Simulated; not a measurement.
# Zn4Lu2, LDA: a self-consistent calculation at fixed positions

Program: an electronic-structure code (development build), plane waves with its own PAW datasets. The cell is a known structure type with other elements put in, at an estimated volume, with no exact symmetry. It was generated, and needn't be a real material.

## Input

Lengths are in Å, energies in eV and positions fractional. Keys for the starting density, mixing and convergence are left out.

```yaml
crystal:
  lattice:
    - [-0.0054559, 3.9610075, 3.76474508]
    - [3.97034307, 0.00061136, 3.75867781]
    - [3.8291624, 3.81375856, 0.14179203]
  atoms:
    - { symbol: Zn, position: [0.623537, 0.618028, 0.633648] }
    - { symbol: Zn, position: [0.125089, 0.62177, 0.618449] }
    - { symbol: Zn, position: [0.623849, 0.627227, 0.113168] }
    - { symbol: Zn, position: [0.60936, 0.131851, 0.629991] }
    - { symbol: Lu, position: [0.993119, 0.000408, 0.010144] }
    - { symbol: Lu, position: [0.256592, 0.246332, 0.261351] }
kpoints:
  mp_grid: { grid: [4, 4, 4], shift: [0.0, 0.0, 0.5] }
magnetization:
  spin_polarized: false
scf:
  occupations: { method: gaussian, width: 0.0538 }
  lower_state_search: "off"
hamiltonian:
  pseudopotentials: { kind: paw }
  xc: lda
basis:
  ecutwfc: 420
```

## Result

- Free energy: -41972.6057 eV per cell, -6995.4343 eV per atom (its zero depends on the PAW datasets)
- Energy extrapolated to zero smearing: -41972.6016 eV per cell
- Valence electrons: 98
- k-points at the start of the run: 32
- Spin: not polarised

Electrons near each atom are the smooth valence density's integral over a sphere (radii in Å: Zn 1.40, Lu 1.40). The spheres may overlap, only waves up to 11 Å⁻¹ are summed, and the values aren't ionic charges.

| Atom | Electrons |
|---|---|
| Zn 1 | 11.37 |
| Zn 2 | 11.38 |
| Zn 3 | 11.41 |
| Zn 4 | 11.38 |
| Lu 5 | 22.91 |
| Lu 6 | 22.91 |

Long-wave Fourier components of the smooth valence density, as its integral over the cell times exp(-iG·r), in electrons:

| h k l | d, Å | Re | Im |
|---|---|---|---|
| 1 1 1 | 4.471 | 9.31 | 4.70 |
| 1 0 0 | 4.471 | 4.67 | -6.28 |
| 0 1 0 | 4.460 | 6.14 | -7.05 |
| 0 0 1 | 4.249 | 5.56 | -6.62 |
| 0 1 1 | 3.898 | 0.61 | -0.37 |
| 1 0 1 | 3.883 | -0.85 | 1.81 |
| 1 1 0 | 3.687 | -0.28 | 1.13 |
| 1 -1 0 | 2.806 | 32.9 | -1.40 |
| 1 2 1 | 2.729 | 32.2 | -0.61 |
| 2 1 1 | 2.729 | 32.0 | -0.77 |
| 1 1 2 | 2.699 | 31.8 | -3.90 |
| 1 0 -1 | 2.631 | 31.3 | 4.51 |
| 0 1 -1 | 2.622 | 31.3 | 3.82 |
| 0 2 1 | 2.379 | 25.5 | 23.6 |

This state isn't known to be the ground state.
